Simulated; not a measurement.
# O6GdNiBa2, PBE: a self-consistent calculation at fixed positions

Program: an electronic-structure code (development build), plane waves with its own PAW datasets. The cell is a known structure type with other elements put in, at an estimated volume. It was generated, and needn't be a real material.

## Input

Lengths are in Å, energies in eV and positions fractional. Keys for the starting density, mixing and convergence are left out.

```yaml
crystal:
  lattice:
    - [3.013031, 3.006208, 4.24618]
    - [3.013031, -3.006208, 4.24618]
    - [3.032902, 3.006208, -4.24618]
  atoms:
    - { symbol: O, position: [0.292, 0.953, 0.193] }
    - { symbol: O, position: [0.24, 0.515, 0.807] }
    - { symbol: O, position: [0.708, 0.047, 0.807] }
    - { symbol: O, position: [0.76, 0.485, 0.193] }
    - { symbol: Gd, position: [0.0, 0.5, 0.5], spin: 7.0 }
    - { symbol: O, position: [0.276, 0.547, 0.271] }
    - { symbol: O, position: [0.724, 0.453, 0.729] }
    - { symbol: Ni, position: [0.5, 0.5, 0.0], spin: -2.0 }
    - { symbol: Ba, position: [0.7509, 0.9981, 0.2472] }
    - { symbol: Ba, position: [0.2491, 0.0019, 0.7528] }
kpoints:
  mp_grid: { grid: [4, 4, 4], shift: [0.0, 0.0, 0.0] }
magnetization:
  spin_polarized: true
  magnetic_field: -4.38
scf:
  occupations: { method: fermi_dirac, width: 0.0137 }
hamiltonian:
  pseudopotentials: { kind: paw }
  xc: pbe
basis:
  ecutwfc: 420
```

## Result

- Free energy: -30481.8371 eV per cell, -3048.1837 eV per atom (its zero depends on the PAW datasets)
- Energy extrapolated to zero smearing: -30481.8338 eV per cell
- Valence electrons: 92
- k-points at the start of the run: 36 (the crystal's symmetry wasn't imposed)
- Spin: collinear
- Total spin moment of the cell: about -6.0 μB

Electrons near each atom are the smooth valence density's integral over a sphere (radii in Å: O 0.95, Gd 1.40, Ni 1.38, Ba 1.40). The spheres may overlap, only waves up to 11 Å⁻¹ are summed, and the values aren't ionic charges. The spin moments are the program's own, from other spheres that don't overlap.

| Atom | Electrons | Spin moment, μB |
|---|---|---|
| O 1 | 5.56 | 0.13 |
| O 2 | 5.56 | 0.13 |
| O 3 | 5.56 | 0.13 |
| O 4 | 5.56 | 0.13 |
| Gd 5 | 15.78 | -6.78 |
| O 6 | 5.56 | 0.15 |
| O 7 | 5.56 | 0.15 |
| Ni 8 | 18.40 | 0.03 |
| Ba 9 | 7.37 | 0.00 |
| Ba 10 | 7.37 | 0.00 |

Long-wave Fourier components of the smooth valence density, as its integral over the cell times exp(-iG·r), in electrons:

| h k l | d, Å | Re | Im |
|---|---|---|---|
| 0 0 1 | 4.931 | 8.18 | 0.00 |
| 1 1 0 | 4.920 | 7.17 | 0.00 |
| 0 1 -1 | 4.907 | -5.57 | 0.00 |
| 1 0 0 | 4.907 | -5.57 | 0.00 |
| 0 1 0 | 4.263 | -27.7 | 0.00 |
| 1 0 1 | 4.263 | -27.7 | 0.00 |
| 1 1 -1 | 4.246 | 27.1 | 0.00 |
| 1 1 1 | 3.023 | 21.5 | 0.00 |
| 1 0 -1 | 3.011 | -22.5 | 0.00 |
| 0 1 -2 | 3.011 | -22.5 | 0.00 |
| 1 -1 1 | 3.006 | 22.0 | 0.00 |
| 1 2 -1 | 3.006 | -23.1 | 0.00 |
| 2 1 0 | 3.006 | -23.1 | 0.00 |
| 0 1 1 | 2.575 | 1.58 | 0.00 |

This state isn't known to be the ground state.
